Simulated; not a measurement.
# PdH3Eu, PBEsol: a self-consistent calculation at fixed positions

Program: an electronic-structure code (development build), plane waves with its own PAW datasets. The cell matches entry 4343724 of the Crystallography Open Database, at 0.997 times its volume per atom.

## Input

Lengths are in Å, energies in eV and positions fractional. Keys for the starting density, mixing and convergence are left out.

```yaml
crystal:
  lattice:
    - [3.796548, 0.0, 0.0]
    - [0.0, 3.796548, 0.0]
    - [0.0, 0.0, 3.796548]
  atoms:
    - { symbol: Pd, position: [0.0, 0.0, 0.0] }
    - { symbol: H, position: [0.5, 0.0, 0.0] }
    - { symbol: H, position: [0.0, 0.5, 0.0] }
    - { symbol: H, position: [0.0, 0.0, 0.5] }
    - { symbol: Eu, position: [0.5, 0.5, 0.5] }
kpoints:
  mp_grid: { grid: [5, 5, 5], shift: [0.5, 0.5, 0.5] }
magnetization:
  spin_polarized: false
scf:
  occupations: { method: fermi_dirac }
  lower_state_search: "off"
hamiltonian:
  pseudopotentials: { kind: paw }
  xc: pbesol
basis:
  ecutwfc: 420
```

## Result

- Free energy: -15614.4251 eV per cell, -3122.8850 eV per atom (its zero depends on the PAW datasets)
- Energy extrapolated to zero smearing: -15613.9758 eV per cell
- Valence electrons: 38
- k-points at the start of the run: 10
- Spin: not polarised

Electrons near each atom are the smooth valence density's integral over a sphere (radii in Å: Pd 1.40, H 0.66, Eu 1.40). The spheres may overlap, only waves up to 11 Å⁻¹ are summed, and the values aren't ionic charges.

| Atom | Electrons |
|---|---|
| Pd 1 | 17.52 |
| H 2 | 0.62 |
| H 3 | 0.62 |
| H 4 | 0.62 |
| Eu 5 | 14.73 |

Long-wave Fourier components of the smooth valence density, as its integral over the cell times exp(-iG·r), in electrons:

| h k l | d, Å | Re | Im |
|---|---|---|---|
| 0 0 1 | 3.796 | 2.84 | 0.00 |
| 0 1 0 | 3.796 | 2.84 | 0.00 |
| 1 0 0 | 3.796 | 2.84 | 0.00 |
| 0 1 1 | 2.685 | 18.6 | 0.00 |
| 0 1 -1 | 2.685 | 18.6 | 0.00 |
| 1 0 1 | 2.685 | 18.6 | 0.00 |
| 1 0 -1 | 2.685 | 18.6 | 0.00 |
| 1 1 0 | 2.685 | 18.6 | 0.00 |
| 1 -1 0 | 2.685 | 18.6 | 0.00 |
| 1 1 1 | 2.192 | 0.08 | 0.00 |
| 1 1 -1 | 2.192 | 0.08 | 0.00 |
| 1 -1 1 | 2.192 | 0.08 | 0.00 |
| 1 -1 -1 | 2.192 | 0.08 | 0.00 |
| 0 0 2 | 1.898 | 13.3 | 0.00 |

This state isn't known to be the ground state.
